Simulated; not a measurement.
# Pb2Ni3S2, BLYP: a self-consistent calculation at fixed positions

Program: an electronic-structure code (development build), plane waves with its own PAW datasets. The cell is strained, with displaced atoms. It was generated, and needn't be a real material.

## Input

Lengths are in Å, energies in eV and positions fractional. Keys for the starting density, mixing and convergence are left out.

```yaml
crystal:
  lattice:
    - [2.783258, -1.659857, -4.581998]
    - [-0.0831, 3.281164, -4.619253]
    - [2.8587, 1.607458, 4.646722]
  atoms:
    - { symbol: Pb, position: [0.00463, 0.001871, 0.003388] }
    - { symbol: Pb, position: [0.503887, 0.497195, 0.499983] }
    - { symbol: Ni, position: [0.501068, 0.004754, 0.506253] }
    - { symbol: Ni, position: [0.002525, 0.498866, 0.508806] }
    - { symbol: Ni, position: [0.994739, 0.003375, 0.509177] }
    - { symbol: S, position: [0.280467, 0.283908, 0.854728] }
    - { symbol: S, position: [0.71759, 0.709963, 0.13997] }
kpoints:
  mp_grid: { grid: [4, 4, 4], shift: [0.0, 0.0, 0.5] }
magnetization:
  spin_polarized: false
scf:
  occupations: { method: fermi_dirac }
  lower_state_search: "off"
hamiltonian:
  pseudopotentials: { kind: paw }
  xc: blyp
basis:
  ecutwfc: 420
```

## Result

- Free energy: -43229.0612 eV per cell, -6175.5802 eV per atom (its zero depends on the PAW datasets)
- Energy extrapolated to zero smearing: -43229.0002 eV per cell
- Valence electrons: 94
- k-points at the start of the run: 32
- Spin: not polarised

Electrons near each atom are the smooth valence density's integral over a sphere (radii in Å: Pb 1.40, Ni 1.38, S 1.32). The spheres may overlap, only waves up to 11 Å⁻¹ are summed, and the values aren't ionic charges.

| Atom | Electrons |
|---|---|
| Pb 1 | 11.99 |
| Pb 2 | 12.01 |
| Ni 3 | 17.61 |
| Ni 4 | 17.61 |
| Ni 5 | 17.69 |
| S 6 | 5.40 |
| S 7 | 5.34 |

Long-wave Fourier components of the smooth valence density, as its integral over the cell times exp(-iG·r), in electrons:

| h k l | d, Å | Re | Im |
|---|---|---|---|
| 0 1 0 | 4.634 | 13.9 | -1.26 |
| 1 0 0 | 4.615 | 14.2 | 0.33 |
| 1 1 -1 | 4.615 | 13.8 | -0.47 |
| 0 0 1 | 4.607 | -42.2 | 2.28 |
| 0 1 -1 | 4.057 | -3.06 | 0.50 |
| 1 0 -1 | 4.004 | -2.88 | -1.72 |
| 1 1 0 | 3.939 | -3.12 | 0.25 |
| 1 -1 0 | 2.856 | 5.57 | 0.24 |
| 1 1 -2 | 2.844 | 3.65 | -0.29 |
| 1 2 -1 | 2.832 | 5.47 | -1.74 |
| 1 0 1 | 2.820 | 3.74 | 0.22 |
| 0 1 1 | 2.810 | 3.61 | 1.34 |
| 2 1 -1 | 2.806 | 5.32 | -1.38 |
| 0 2 -1 | 2.443 | -37.1 | -1.01 |

This state isn't known to be the ground state.
